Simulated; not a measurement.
# K2Pt4Si6, PBE: a self-consistent calculation at fixed positions

Program: an electronic-structure code (development build), plane waves with its own PAW datasets. The cell is a known structure type with other elements put in, at an estimated volume. It was generated, and needn't be a real material.

## Input

Lengths are in Å, energies in eV and positions fractional. Keys for the starting density, mixing and convergence are left out.

```yaml
crystal:
  lattice:
    - [3.775415, 0.0, 0.0]
    - [0.0, 9.915473, 0.0]
    - [0.0, 0.0, 5.940462]
  atoms:
    - { symbol: K, position: [0.0, 0.60503, 0.0003] }
    - { symbol: K, position: [0.0, 0.39497, 0.5003] }
    - { symbol: Pt, position: [0.5, 0.03196, 0.0] }
    - { symbol: Pt, position: [0.5, 0.96804, 0.5] }
    - { symbol: Pt, position: [0.0, 0.28522, 0.003] }
    - { symbol: Pt, position: [0.0, 0.71478, 0.503] }
    - { symbol: Si, position: [0.5, 0.2218, 0.6822] }
    - { symbol: Si, position: [0.5, 0.7782, 0.1822] }
    - { symbol: Si, position: [0.5, 0.4328, 0.1676] }
    - { symbol: Si, position: [0.5, 0.5672, 0.6676] }
    - { symbol: Si, position: [0.0, 0.131, 0.3482] }
    - { symbol: Si, position: [0.0, 0.869, 0.8482] }
kpoints:
  mp_grid: { grid: [5, 2, 3], shift: [0.0, 0.0, 0.5] }
magnetization:
  spin_polarized: false
scf:
  occupations: { method: fermi_dirac, width: 0.0312 }
  lower_state_search: "off"
hamiltonian:
  pseudopotentials: { kind: paw }
  xc: pbe
basis:
  ecutwfc: 420
```

## Result

- Free energy: -56977.7614 eV per cell, -4748.1468 eV per atom (its zero depends on the PAW datasets)
- Energy extrapolated to zero smearing: -56977.7549 eV per cell
- Valence electrons: 114
- k-points at the start of the run: 12
- Spin: not polarised

Electrons near each atom are the smooth valence density's integral over a sphere (radii in Å: K 1.40, Pt 1.40, Si 1.40). The spheres may overlap, only waves up to 11 Å⁻¹ are summed, and the values aren't ionic charges.

| Atom | Electrons |
|---|---|
| K 1 | 8.28 |
| K 2 | 8.28 |
| Pt 3 | 16.83 |
| Pt 4 | 16.83 |
| Pt 5 | 16.94 |
| Pt 6 | 16.94 |
| Si 7 | 3.12 |
| Si 8 | 3.12 |
| Si 9 | 3.15 |
| Si 10 | 3.15 |
| Si 11 | 3.09 |
| Si 12 | 3.09 |

Long-wave Fourier components of the smooth valence density, as its integral over the cell times exp(-iG·r), in electrons:

| h k l | d, Å | Re | Im |
|---|---|---|---|
| 0 1 0 | 9.915 | 12.3 | 0.00 |
| 0 1 1 | 5.096 | -0.79 | -23.2 |
| 0 1 -1 | 5.096 | 0.79 | -23.2 |
| 0 2 0 | 4.958 | 2.23 | 0.00 |
| 0 2 1 | 3.806 | 0.82 | -6.92 |
| 0 2 -1 | 3.806 | -0.82 | -6.92 |
| 1 0 0 | 3.775 | 8.59 | 0.00 |
| 1 1 0 | 3.528 | -34.5 | 0.00 |
| 1 -1 0 | 3.528 | -34.5 | 0.00 |
| 0 3 0 | 3.305 | 34.3 | 0.00 |
| 1 1 1 | 3.034 | -2.80 | -10.3 |
| 1 1 -1 | 3.034 | 2.80 | -10.3 |
| 1 -1 1 | 3.034 | 2.80 | 10.3 |
| 1 -1 -1 | 3.034 | -2.80 | 10.3 |

This state isn't known to be the ground state.
